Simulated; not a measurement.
# LuRu2Si2, PBE: a self-consistent calculation at fixed positions

Program: an electronic-structure code (development build), plane waves with its own PAW datasets. The cell is disordered. It was generated, and needn't be a real material.

## Input

Lengths are in Å, energies in eV and positions fractional. Keys for the starting density, mixing and convergence are left out.

```yaml
crystal:
  lattice:
    - [3.707047, -0.335936, -1.030387]
    - [-0.092343, 4.531513, 0.06583]
    - [0.465583, -0.31271, 5.012939]
  atoms:
    - { symbol: Lu, position: [0.111611, 0.476874, 0.252079] }
    - { symbol: Ru, position: [0.685993, 0.301204, 0.649486] }
    - { symbol: Ru, position: [0.517555, 0.0329, 0.075326] }
    - { symbol: Si, position: [0.119655, 0.989866, 0.540017] }
    - { symbol: Si, position: [0.256844, 0.605783, 0.776864] }
kpoints:
  mp_grid: { grid: [5, 4, 4], shift: [0.5, 0.0, 0.0] }
magnetization:
  spin_polarized: false
scf:
  occupations: { method: fermi_dirac, width: 0.0209 }
  lower_state_search: "off"
hamiltonian:
  pseudopotentials: { kind: paw }
  xc: pbe
basis:
  ecutwfc: 420
```

## Result

- Free energy: -27760.6374 eV per cell, -5552.1275 eV per atom (its zero depends on the PAW datasets)
- Energy extrapolated to zero smearing: -27760.6335 eV per cell
- Valence electrons: 65
- k-points at the start of the run: 42
- Spin: not polarised

Electrons near each atom are the smooth valence density's integral over a sphere (radii in Å: Lu 1.40, Ru 1.40, Si 1.40). The spheres may overlap, only waves up to 11 Å⁻¹ are summed, and the values aren't ionic charges.

| Atom | Electrons |
|---|---|
| Lu 1 | 23.20 |
| Ru 2 | 15.42 |
| Ru 3 | 15.04 |
| Si 4 | 3.72 |
| Si 5 | 3.95 |

Long-wave Fourier components of the smooth valence density, as its integral over the cell times exp(-iG·r), in electrons:

| h k l | d, Å | Re | Im |
|---|---|---|---|
| 0 0 1 | 4.958 | 1.61 | -13.5 |
| 0 1 0 | 4.494 | -11.6 | -16.0 |
| 1 0 0 | 3.777 | 0.07 | -3.67 |
| 0 1 -1 | 3.452 | 6.49 | -5.69 |
| 1 0 -1 | 3.301 | 9.44 | 8.37 |
| 0 1 1 | 3.220 | 13.2 | 13.8 |
| 1 -1 0 | 3.081 | -28.7 | 5.72 |
| 1 0 1 | 2.776 | -22.5 | -14.6 |
| 1 -1 -1 | 2.739 | -20.3 | -5.87 |
| 1 1 0 | 2.734 | -12.3 | 12.1 |
| 1 1 -1 | 2.588 | -20.6 | -21.8 |
| 1 -1 1 | 2.510 | 11.3 | 11.4 |
| 0 0 2 | 2.479 | -12.8 | -13.6 |
| 1 0 -2 | 2.266 | -20.7 | -0.84 |

This state isn't known to be the ground state.
